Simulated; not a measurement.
# Al8YCr4, PBE: a self-consistent calculation at fixed positions

Program: an electronic-structure code (development build), plane waves with its own PAW datasets. The cell is a known structure type with other elements put in, then strained and with its atoms displaced. It was generated, and needn't be a real material.

## Input

Lengths are in Å, energies in eV and positions fractional. Keys for the starting density, mixing and convergence are left out.

```yaml
crystal:
  lattice:
    - [-0.000911, 0.000494, 5.020396]
    - [4.361821, -4.374532, 2.508973]
    - [4.379238, 4.391037, -2.510562]
  atoms:
    - { symbol: Al, position: [0.987977, 0.35522, 0.344462] }
    - { symbol: Al, position: [0.328537, 0.638131, 0.332769] }
    - { symbol: Al, position: [0.00086, 0.661341, 0.64999] }
    - { symbol: Al, position: [0.691997, 0.320247, 0.66678] }
    - { symbol: "Y", position: [0.999226, 0.991286, 0.992955] }
    - { symbol: Al, position: [0.51601, 0.777274, 0.768899] }
    - { symbol: Al, position: [0.306213, 0.230985, 0.808186] }
    - { symbol: Al, position: [0.502446, 0.216775, 0.188675] }
    - { symbol: Al, position: [0.716051, 0.765937, 0.218208] }
    - { symbol: Cr, position: [0.497639, 0.005403, 0.531511] }
    - { symbol: Cr, position: [0.504912, 0.488343, 0.011081] }
    - { symbol: Cr, position: [0.976173, 0.992836, 0.481283] }
    - { symbol: Cr, position: [0.999857, 0.517958, 0.989349] }
kpoints:
  mp_grid: { grid: [4, 3, 3], shift: [0.0, 0.0, 0.5] }
magnetization:
  spin_polarized: false
scf:
  occupations: { method: fermi_dirac }
  lower_state_search: "off"
hamiltonian:
  pseudopotentials: { kind: paw }
  xc: pbe
basis:
  ecutwfc: 420
```

## Result

- Free energy: -21660.5774 eV per cell, -1666.1983 eV per atom (its zero depends on the PAW datasets)
- Energy extrapolated to zero smearing: -21660.3957 eV per cell
- Valence electrons: 91
- k-points at the start of the run: 19
- Spin: not polarised

Electrons near each atom are the smooth valence density's integral over a sphere (radii in Å: Al 1.40, Y 1.40, Cr 1.40). The spheres may overlap, only waves up to 11 Å⁻¹ are summed, and the values aren't ionic charges.

| Atom | Electrons |
|---|---|
| Al 1 | 2.29 |
| Al 2 | 2.35 |
| Al 3 | 2.40 |
| Al 4 | 2.34 |
| Y 5 | 9.01 |
| Al 6 | 2.56 |
| Al 7 | 2.70 |
| Al 8 | 2.62 |
| Al 9 | 2.54 |
| Cr 10 | 13.72 |
| Cr 11 | 13.93 |
| Cr 12 | 13.68 |
| Cr 13 | 13.87 |

Long-wave Fourier components of the smooth valence density, as its integral over the cell times exp(-iG·r), in electrons:

| h k l | d, Å | Re | Im |
|---|---|---|---|
| 0 0 1 | 6.201 | 7.05 | 1.38 |
| 0 1 0 | 6.178 | 5.68 | 0.97 |
| 0 1 -1 | 4.383 | -36.4 | -1.58 |
| 0 1 1 | 4.370 | -36.0 | 1.82 |
| 1 0 0 | 4.357 | 5.39 | 2.39 |
| 1 1 -1 | 4.356 | 5.45 | 4.97 |
| 1 0 -1 | 4.354 | 4.85 | 0.43 |
| 1 1 0 | 4.353 | 5.11 | 5.14 |
| 0 0 2 | 3.101 | 39.6 | -1.25 |
| 1 0 1 | 3.092 | 4.91 | -2.63 |
| 1 1 -2 | 3.092 | 5.86 | 0.30 |
| 0 2 0 | 3.089 | 40.1 | -0.08 |
| 1 0 -2 | 3.089 | 5.79 | -7.90 |
| 1 1 1 | 3.088 | 5.30 | -4.19 |

This state isn't known to be the ground state.
